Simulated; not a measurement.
# GaPSb2In2, a composed functional: a self-consistent calculation at fixed positions

Program: an electronic-structure code (development build), plane waves with its own PAW datasets. The cell is a stack of two films. It was generated, and needn't be a real material.

## Input

Lengths are in Å, energies in eV and positions fractional. Keys for the starting density, mixing and convergence are left out.

```yaml
crystal:
  lattice:
    - [4.338766, -0.002068, -0.031066]
    - [2.167592, 3.695822, 0.035783]
    - [-0.089638, 0.170974, 12.04229]
  atoms:
    - { symbol: Ga, position: [0.090305, 0.9299, 0.176746] }
    - { symbol: P, position: [0.042867, 0.973208, 0.031263] }
    - { symbol: Sb, position: [0.990147, 0.661698, 0.459224] }
    - { symbol: Sb, position: [0.309071, 0.000339, 0.807013] }
    - { symbol: In, position: [0.652134, 0.336398, 0.371703] }
    - { symbol: In, position: [0.977535, 0.677123, 0.731848] }
kpoints:
  mp_grid: { grid: [5, 5, 2], shift: [0.5, 0.5, 0.5] }
magnetization:
  spin_polarized: false
scf:
  occupations: { method: fermi_dirac }
  lower_state_search: "off"
hamiltonian:
  pseudopotentials: { kind: paw }
  xc:
    exchange: { pbe: { weight: 1.0, kappa: 0.823, mu: 0.156 } }
    correlation: pbe
basis:
  ecutwfc: 420
```

## Result

- Free energy: -28437.7404 eV per cell, -4739.6234 eV per atom (its zero depends on the PAW datasets)
- Energy extrapolated to zero smearing: -28437.6935 eV per cell
- Valence electrons: 74
- k-points at the start of the run: 25
- Spin: not polarised

Electrons near each atom are the smooth valence density's integral over a sphere (radii in Å: Ga 1.40, P 1.39, Sb 1.40, In 1.40). The spheres may overlap, only waves up to 11 Å⁻¹ are summed, and the values aren't ionic charges.

| Atom | Electrons |
|---|---|
| Ga 1 | 12.51 |
| P 2 | 5.04 |
| Sb 3 | 13.19 |
| Sb 4 | 13.22 |
| In 5 | 11.56 |
| In 6 | 11.62 |

Long-wave Fourier components of the smooth valence density, as its integral over the cell times exp(-iG·r), in electrons:

| h k l | d, Å | Re | Im |
|---|---|---|---|
| 0 0 1 | 12.038 | -8.64 | 0.97 |
| 0 0 2 | 6.019 | -13.0 | 12.4 |
| 0 0 3 | 4.013 | -15.0 | -27.6 |
| 1 0 0 | 3.743 | 21.3 | -6.59 |
| 1 1 0 | 3.740 | 6.57 | 5.25 |
| 0 1 0 | 3.696 | 7.94 | 13.8 |
| 1 0 -1 | 3.601 | -10.7 | -10.1 |
| 1 1 1 | 3.574 | 8.72 | -35.5 |
| 1 1 -1 | 3.570 | 2.50 | 8.97 |
| 0 1 1 | 3.561 | 11.4 | -0.06 |
| 1 0 1 | 3.547 | 5.36 | -13.7 |
| 0 1 -1 | 3.506 | 25.1 | -3.53 |
| 1 0 -2 | 3.217 | 5.25 | 19.4 |
| 0 1 2 | 3.190 | -3.26 | -8.95 |

This state isn't known to be the ground state.
